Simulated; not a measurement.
# Na2C4N4Ag2, PBE: a self-consistent calculation at fixed positions

Program: an electronic-structure code (development build), plane waves with its own PAW datasets. The cell is a crystal's, with a point defect. It was generated, and needn't be a real material.

## Input

Lengths are in Å, energies in eV and positions fractional. Keys for the starting density, mixing and convergence are left out.

```yaml
crystal:
  lattice:
    - [0.035165, 3.693562, -0.004427]
    - [3.29974, -1.815635, -0.057356]
    - [0.940656, 0.026568, -17.550303]
  atoms:
    - { symbol: Na, position: [0.969945, 0.987903, 0.249558] }
    - { symbol: Na, position: [0.045437, 0.000584, 0.750735] }
    - { symbol: C, position: [0.80355, 0.392077, 0.889541] }
    - { symbol: "N", position: [0.407786, 0.604971, 0.610397] }
    - { symbol: C, position: [0.21074, 0.618912, 0.10958] }
    - { symbol: C, position: [0.58645, 0.389112, 0.391584] }
    - { symbol: Ag, position: [0.501908, 0.499955, 0.501207] }
    - { symbol: Ag, position: [0.98334, 0.491336, 0.997103] }
    - { symbol: "N", position: [0.686159, 0.318132, 0.827749] }
    - { symbol: C, position: [0.363974, 0.680565, 0.671201] }
    - { symbol: "N", position: [0.3091, 0.680786, 0.171682] }
    - { symbol: "N", position: [0.619367, 0.317618, 0.326611] }
kpoints:
  mp_grid: { grid: [6, 5, 1], shift: [0.5, 0.5, 0.0] }
magnetization:
  spin_polarized: false
scf:
  occupations: { method: methfessel_paxton, width: 0.0621 }
  lower_state_search: "off"
hamiltonian:
  pseudopotentials: { kind: paw }
  xc: pbe
total_charge: 1
basis:
  ecutwfc: 420
```

## Result

- Free energy: -20694.1420 eV per cell, -1724.5118 eV per atom (its zero depends on the PAW datasets)
- Energy extrapolated to zero smearing: -20694.1417 eV per cell
- Valence electrons: 91
- k-points at the start of the run: 15
- Spin: not polarised

Electrons near each atom are the smooth valence density's integral over a sphere (radii in Å: Na 1.40, C 1.06, N 1.02, Ag 1.40). The spheres may overlap, only waves up to 11 Å⁻¹ are summed, and the values aren't ionic charges.

| Atom | Electrons |
|---|---|
| Na 1 | 8.22 |
| Na 2 | 8.26 |
| C 3 | 4.57 |
| N 4 | 5.36 |
| C 5 | 4.57 |
| C 6 | 4.39 |
| Ag 7 | 18.02 |
| Ag 8 | 18.02 |
| N 9 | 5.26 |
| C 10 | 4.55 |
| N 11 | 5.30 |
| N 12 | 5.16 |

Long-wave Fourier components of the smooth valence density, as its integral over the cell times exp(-iG·r), in electrons:

| h k l | d, Å | Re | Im |
|---|---|---|---|
| 0 0 1 | 17.531 | -0.23 | 0.27 |
| 0 0 2 | 8.765 | 11.6 | 0.15 |
| 0 0 3 | 5.843 | -0.83 | 2.36 |
| 0 0 4 | 4.383 | 27.6 | -0.81 |
| 0 0 5 | 3.506 | 1.92 | 1.94 |
| 0 1 0 | 3.309 | -27.1 | -0.47 |
| 0 1 1 | 3.295 | 1.67 | -1.23 |
| 1 0 0 | 3.251 | 2.62 | 0.63 |
| 1 0 1 | 3.218 | 32.2 | 1.71 |
| 0 1 -1 | 3.210 | -0.51 | 0.00 |
| 1 -1 0 | 3.200 | 4.13 | -2.03 |
| 1 0 -1 | 3.176 | 31.4 | 1.06 |
| 0 1 2 | 3.171 | -21.8 | -0.25 |
| 1 -1 -1 | 3.166 | -32.3 | -0.75 |

This state isn't known to be the ground state.
